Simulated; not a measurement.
# Na2W2O6, r2SCAN: a self-consistent calculation at fixed positions

Program: an electronic-structure code (development build), plane waves with its own PAW datasets. The cell matches entry 1010419 of the Crystallography Open Database, at 1.048 times its volume per atom.

## Input

Lengths are in Å, energies in eV and positions fractional. Keys for the starting density, mixing and convergence are left out.

```yaml
crystal:
  lattice:
    - [3.911302, 3.911302, 0.0]
    - [0.0, 3.911302, 3.911302]
    - [3.911302, 0.0, 3.911302]
  atoms:
    - { symbol: Na, position: [0.0, 0.0, 0.0] }
    - { symbol: Na, position: [0.5, 0.5, 0.5] }
    - { symbol: W, position: [0.25, 0.25, 0.25] }
    - { symbol: W, position: [0.75, 0.75, 0.75] }
    - { symbol: O, position: [0.0, 0.5, 0.5] }
    - { symbol: O, position: [0.5, 0.0, 0.0] }
    - { symbol: O, position: [0.0, 0.5, 0.0] }
    - { symbol: O, position: [0.5, 0.0, 0.5] }
    - { symbol: O, position: [0.0, 0.0, 0.5] }
    - { symbol: O, position: [0.5, 0.5, 0.0] }
kpoints:
  mp_grid: { grid: [4, 4, 4], shift: [0.0, 0.0, 0.0] }
magnetization:
  spin_polarized: true
  magnetic_field: 69.26
scf:
  occupations: { method: methfessel_paxton, width: 0.0309 }
hamiltonian:
  pseudopotentials: { kind: paw }
  xc: r2scan
basis:
  ecutwfc: 500
```

## Result

- Free energy: -27190.5701 eV per cell, -2719.0570 eV per atom (its zero depends on the PAW datasets)
- Energy extrapolated to zero smearing: -27190.5700 eV per cell
- Valence electrons: 82
- k-points at the start of the run: 8
- Spin: collinear
- Total spin moment of the cell: about 0.1 μB

Electrons near each atom are the smooth valence density's integral over a sphere (radii in Å: Na 1.40, W 1.40, O 0.95). The spheres may overlap, only waves up to 11 Å⁻¹ are summed, and the values aren't ionic charges. The spin moments are the program's own, from other spheres that don't overlap.

| Atom | Electrons | Spin moment, μB |
|---|---|---|
| Na 1 | 8.21 | 0.00 |
| Na 2 | 8.21 | 0.00 |
| W 3 | 13.21 | 0.03 |
| W 4 | 13.21 | 0.03 |
| O 5 | 5.81 | 0.00 |
| O 6 | 5.81 | 0.00 |
| O 7 | 5.81 | 0.00 |
| O 8 | 5.81 | 0.00 |
| O 9 | 5.81 | 0.00 |
| O 10 | 5.81 | 0.00 |

Long-wave Fourier components of the smooth valence density, as its integral over the cell times exp(-iG·r), in electrons:

| h k l | d, Å | Re | Im |
|---|---|---|---|
| 0 1 1 | 3.911 | -13.8 | 0.00 |
| 1 0 1 | 3.911 | -13.8 | 0.00 |
| 1 1 0 | 3.911 | -13.8 | 0.00 |
| 0 1 -1 | 2.766 | 17.3 | 0.00 |
| 1 0 -1 | 2.766 | 17.3 | 0.00 |
| 1 1 2 | 2.766 | 17.3 | 0.00 |
| 1 2 1 | 2.766 | 17.3 | 0.00 |
| 1 -1 0 | 2.766 | 17.3 | 0.00 |
| 2 1 1 | 2.766 | 17.3 | 0.00 |
| 0 0 2 | 2.258 | 23.0 | 0.00 |
| 0 2 0 | 2.258 | 23.0 | 0.00 |
| 2 0 0 | 2.258 | 23.0 | 0.00 |
| 2 2 2 | 2.258 | 23.0 | 0.00 |
| 0 2 2 | 1.956 | 35.7 | 0.00 |

This state isn't known to be the ground state.
